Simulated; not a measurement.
# Au4In2Lu2AgMnGe, PBE: a self-consistent calculation at fixed positions

Program: an electronic-structure code (development build), plane waves with its own PAW datasets. The cell is a stack of two films. It was generated, and needn't be a real material.

## Input

Lengths are in Å, energies in eV and positions fractional. Keys for the starting density, mixing and convergence are left out.

```yaml
crystal:
  lattice:
    - [4.499068, 0.000759, -0.029883]
    - [2.248876, -3.797657, -0.048986]
    - [-0.085192, 0.112074, 13.259191]
  atoms:
    - { symbol: Au, position: [0.422012, 0.081104, 0.302594] }
    - { symbol: Au, position: [0.747057, 0.377807, 0.665283] }
    - { symbol: Au, position: [0.773413, 0.35955, 0.124571] }
    - { symbol: Au, position: [0.113381, 0.744739, 0.475702] }
    - { symbol: In, position: [0.083939, 0.736724, 0.224132] }
    - { symbol: In, position: [0.369197, 0.07167, 0.558869] }
    - { symbol: Lu, position: [0.418637, 0.07008, 0.041073] }
    - { symbol: Lu, position: [0.695944, 0.43982, 0.392108] }
    - { symbol: Ag, position: [0.55634, 0.365918, 0.856756] }
    - { symbol: Mn, position: [0.226869, 0.990246, 0.80059] }
    - { symbol: Ge, position: [0.940061, 0.653034, 0.921273] }
kpoints:
  mp_grid: { grid: [5, 5, 2], shift: [0.5, 0.0, 0.5] }
magnetization:
  spin_polarized: false
scf:
  occupations: { method: fermi_dirac }
  lower_state_search: "off"
hamiltonian:
  pseudopotentials: { kind: paw }
  xc: pbe
basis:
  ecutwfc: 420
```

## Result

- Free energy: -109041.6170 eV per cell, -9912.8743 eV per atom (its zero depends on the PAW datasets)
- Energy extrapolated to zero smearing: -109041.4301 eV per cell
- Valence electrons: 200
- k-points at the start of the run: 25
- Spin: not polarised

Electrons near each atom are the smooth valence density's integral over a sphere (radii in Å: Au 1.40, In 1.40, Lu 1.40, Ag 1.40, Mn 1.40, Ge 1.40). The spheres may overlap, only waves up to 11 Å⁻¹ are summed, and the values aren't ionic charges.

| Atom | Electrons |
|---|---|
| Au 1 | 18.04 |
| Au 2 | 17.79 |
| Au 3 | 18.01 |
| Au 4 | 18.09 |
| In 5 | 11.60 |
| In 6 | 11.57 |
| Lu 7 | 22.99 |
| Lu 8 | 23.12 |
| Ag 9 | 18.28 |
| Mn 10 | 14.16 |
| Ge 11 | 12.96 |

Long-wave Fourier components of the smooth valence density, as its integral over the cell times exp(-iG·r), in electrons:

| h k l | d, Å | Re | Im |
|---|---|---|---|
| 0 0 1 | 13.257 | 2.51 | -11.8 |
| 0 0 2 | 6.628 | 8.83 | 19.0 |
| 0 0 3 | 4.419 | -4.65 | -13.1 |
| 1 0 0 | 3.872 | -23.6 | 7.18 |
| 1 1 0 | 3.870 | 9.22 | -18.8 |
| 0 1 0 | 3.798 | -4.47 | -24.8 |
| 1 1 -1 | 3.735 | -27.2 | -4.54 |
| 1 0 -1 | 3.719 | -10.3 | -3.66 |
| 1 0 1 | 3.714 | -5.79 | 1.51 |
| 1 1 1 | 3.695 | -16.2 | 18.8 |
| 0 1 -1 | 3.668 | 7.04 | -7.38 |
| 0 1 1 | 3.634 | 14.2 | -12.6 |
| 1 1 -2 | 3.372 | -6.19 | 2.00 |
| 1 0 -2 | 3.347 | -3.26 | 1.68 |

This state isn't known to be the ground state.
